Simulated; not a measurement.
# V2O2Cl2, r2SCANh: a self-consistent calculation at fixed positions

Program: an electronic-structure code (development build), plane waves with its own PAW datasets. The cell is a known structure type with other elements put in, then strained and with its atoms displaced. It was generated, and needn't be a real material.

## Input

Lengths are in Å, energies in eV and positions fractional. Keys for the starting density, mixing and convergence are left out.

```yaml
crystal:
  lattice:
    - [3.711855, -0.014787, -0.012926]
    - [-0.01324, 3.307484, -0.028292]
    - [-0.028849, -0.070521, 8.431677]
  atoms:
    - { symbol: V, position: [0.26912, 0.256729, 0.132386], spin: 2.0 }
    - { symbol: V, position: [0.70403, 0.740282, 0.886465], spin: 2.0 }
    - { symbol: O, position: [0.29384, 0.691031, 0.956038], spin: 0.0 }
    - { symbol: O, position: [0.74454, 0.311769, 0.065931], spin: 0.0 }
    - { symbol: Cl, position: [0.27516, 0.804965, 0.356291], spin: 0.0 }
    - { symbol: Cl, position: [0.764214, 0.266291, 0.685566], spin: 0.0 }
kpoints:
  mp_grid: { grid: [5, 5, 2], shift: [0, 0, 0] }
magnetization:
  spin_polarized: true
scf:
  occupations: { method: fermi_dirac }
hamiltonian:
  pseudopotentials: { kind: paw }
  xc: r2scanh
basis:
  ecutwfc: 500
```

## Result

- Free energy: -9143.3410 eV per cell, -1523.8902 eV per atom (its zero depends on the PAW datasets)
- Energy extrapolated to zero smearing: -9143.3404 eV per cell
- Valence electrons: 52
- k-points at the start of the run: 26
- Spin: collinear
- Total spin moment of the cell: about 4.0 μB

Electrons near each atom are the smooth valence density's integral over a sphere (radii in Å: V 1.40, O 0.95, Cl 1.28). The spheres may overlap, only waves up to 11 Å⁻¹ are summed, and the values aren't ionic charges. The spin moments are the program's own, from other spheres that don't overlap.

| Atom | Electrons | Spin moment, μB |
|---|---|---|
| V 1 | 12.32 | 1.51 |
| V 2 | 13.03 | 1.27 |
| O 3 | 5.89 | -0.03 |
| O 4 | 5.80 | 0.01 |
| Cl 5 | 6.22 | 0.00 |
| Cl 6 | 6.29 | 0.00 |

Long-wave Fourier components of the smooth valence density, as its integral over the cell times exp(-iG·r), in electrons:

| h k l | d, Å | Re | Im |
|---|---|---|---|
| 0 0 1 | 8.431 | 21.5 | -0.92 |
| 0 0 2 | 4.215 | 3.92 | 0.12 |
| 1 0 0 | 3.712 | -5.67 | 0.00 |
| 1 0 -1 | 3.406 | 12.0 | 1.74 |
| 1 0 1 | 3.388 | -19.6 | 1.06 |
| 0 1 0 | 3.307 | -3.53 | -0.19 |
| 0 1 -1 | 3.097 | 3.91 | 1.40 |
| 0 1 1 | 3.061 | -12.8 | -0.95 |
| 0 0 3 | 2.810 | -0.34 | -1.47 |
| 1 0 -2 | 2.795 | 3.24 | 2.22 |
| 1 0 2 | 2.776 | -6.08 | -2.67 |
| 0 1 -2 | 2.624 | 21.7 | 2.38 |
| 0 1 2 | 2.581 | -26.1 | 4.99 |
| 1 -1 0 | 2.479 | 2.39 | 1.29 |

This state isn't known to be the ground state. A hybrid can settle in a wrong state on a partly filled d or f shell, so these values are doubtful.
